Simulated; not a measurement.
# LuCd, PBE: a self-consistent calculation at fixed positions

Program: an electronic-structure code (development build), plane waves with its own PAW datasets. The cell is a known structure type with other elements put in, at an estimated volume. It was generated, and needn't be a real material.

## Input

Lengths are in Å, energies in eV and positions fractional. Keys for the starting density, mixing and convergence are left out.

```yaml
crystal:
  lattice:
    - [3.675315, 0.0, 0.0]
    - [0.0, 3.675315, 0.0]
    - [0.0, 0.0, 3.675315]
  atoms:
    - { symbol: Lu, position: [0.5, 0.5, 0.5] }
    - { symbol: Cd, position: [0.0, 0.0, 0.0] }
kpoints:
  mp_grid: { grid: [5, 5, 5], shift: [0.0, 0.0, 0.0] }
magnetization:
  spin_polarized: false
scf:
  occupations: { method: gaussian, width: 0.0195 }
  lower_state_search: "off"
hamiltonian:
  pseudopotentials: { kind: paw }
  xc: pbe
basis:
  ecutwfc: 420
```

## Result

- Free energy: -22987.4126 eV per cell, -11493.7063 eV per atom (its zero depends on the PAW datasets)
- Energy extrapolated to zero smearing: -22987.4125 eV per cell
- Valence electrons: 45
- k-points at the start of the run: 10
- Spin: not polarised

Electrons near each atom are the smooth valence density's integral over a sphere (radii in Å: Lu 1.40, Cd 1.40). The spheres may overlap, only waves up to 11 Å⁻¹ are summed, and the values aren't ionic charges.

| Atom | Electrons |
|---|---|
| Lu 1 | 22.77 |
| Cd 2 | 18.82 |

Long-wave Fourier components of the smooth valence density, as its integral over the cell times exp(-iG·r), in electrons:

| h k l | d, Å | Re | Im |
|---|---|---|---|
| 0 0 1 | 3.675 | -3.82 | 0.00 |
| 0 1 0 | 3.675 | -3.82 | 0.00 |
| 1 0 0 | 3.675 | -3.82 | 0.00 |
| 0 1 1 | 2.599 | 27.6 | 0.00 |
| 0 1 -1 | 2.599 | 27.6 | 0.00 |
| 1 0 1 | 2.599 | 27.6 | 0.00 |
| 1 0 -1 | 2.599 | 27.6 | 0.00 |
| 1 1 0 | 2.599 | 27.6 | 0.00 |
| 1 -1 0 | 2.599 | 27.6 | 0.00 |
| 1 1 1 | 2.122 | -3.53 | 0.00 |
| 1 1 -1 | 2.122 | -3.53 | 0.00 |
| 1 -1 1 | 2.122 | -3.53 | 0.00 |
| 1 -1 -1 | 2.122 | -3.53 | 0.00 |
| 0 0 2 | 1.838 | 19.7 | 0.00 |

This state isn't known to be the ground state.
